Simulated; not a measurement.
# Mo4S8Ga, PBE: a self-consistent calculation at fixed positions

Program: an electronic-structure code (development build), plane waves with its own PAW datasets. The cell matches entry 1008242 of the Crystallography Open Database, at 0.977 times its volume per atom.

## Input

Lengths are in Å, energies in eV and positions fractional. Keys for the starting density, mixing and convergence are left out.

```yaml
crystal:
  lattice:
    - [0.0, 4.831563, 4.831563]
    - [4.831563, 0.0, 4.831563]
    - [4.831563, 4.831563, 0.0]
  atoms:
    - { symbol: Mo, position: [0.3974, 0.3974, 0.3974] }
    - { symbol: Mo, position: [0.8078, 0.3974, 0.3974] }
    - { symbol: Mo, position: [0.3974, 0.3974, 0.8078] }
    - { symbol: Mo, position: [0.3974, 0.8078, 0.3974] }
    - { symbol: S, position: [0.6343, 0.6343, 0.6343] }
    - { symbol: S, position: [0.0971, 0.6343, 0.6343] }
    - { symbol: S, position: [0.6343, 0.6343, 0.0971] }
    - { symbol: S, position: [0.6343, 0.0971, 0.6343] }
    - { symbol: S, position: [0.135, 0.135, 0.135] }
    - { symbol: S, position: [0.595, 0.135, 0.135] }
    - { symbol: S, position: [0.135, 0.135, 0.595] }
    - { symbol: S, position: [0.135, 0.595, 0.135] }
    - { symbol: Ga, position: [0.0, 0.0, 0.0] }
kpoints:
  mp_grid: { grid: [3, 3, 3], shift: [0.0, 0.0, 0.0] }
magnetization:
  spin_polarized: false
scf:
  occupations: { method: fermi_dirac }
  lower_state_search: "off"
hamiltonian:
  pseudopotentials: { kind: paw }
  xc: pbe
basis:
  ecutwfc: 420
```

## Result

- Free energy: -30833.8098 eV per cell, -2371.8315 eV per atom (its zero depends on the PAW datasets)
- Energy extrapolated to zero smearing: -30833.6965 eV per cell
- Valence electrons: 117
- k-points at the start of the run: 4
- Spin: not polarised

Electrons near each atom are the smooth valence density's integral over a sphere (radii in Å: Mo 1.40, S 1.32, Ga 1.40). The spheres may overlap, only waves up to 11 Å⁻¹ are summed, and the values aren't ionic charges.

| Atom | Electrons |
|---|---|
| Mo 1 | 12.99 |
| Mo 2 | 12.99 |
| Mo 3 | 12.99 |
| Mo 4 | 12.99 |
| S 5 | 5.61 |
| S 6 | 5.61 |
| S 7 | 5.61 |
| S 8 | 5.61 |
| S 9 | 5.48 |
| S 10 | 5.48 |
| S 11 | 5.48 |
| S 12 | 5.48 |
| Ga 13 | 12.42 |

Long-wave Fourier components of the smooth valence density, as its integral over the cell times exp(-iG·r), in electrons:

| h k l | d, Å | Re | Im |
|---|---|---|---|
| 0 0 1 | 5.579 | -12.4 | -10.0 |
| 0 1 0 | 5.579 | -12.4 | -10.0 |
| 1 0 0 | 5.579 | -12.4 | -10.0 |
| 1 1 1 | 5.579 | -12.4 | 10.0 |
| 0 1 1 | 4.832 | 18.9 | 0.00 |
| 1 0 1 | 4.832 | 18.9 | 0.00 |
| 1 1 0 | 4.832 | 18.9 | 0.00 |
| 0 1 -1 | 3.416 | 12.7 | 0.00 |
| 1 0 -1 | 3.416 | 12.7 | 0.00 |
| 1 1 2 | 3.416 | 12.7 | 0.00 |
| 1 2 1 | 3.416 | 12.7 | 0.00 |
| 1 -1 0 | 3.416 | 12.7 | 0.00 |
| 2 1 1 | 3.416 | 12.7 | 0.00 |
| 0 1 2 | 2.913 | 15.6 | -10.1 |

This state isn't known to be the ground state.
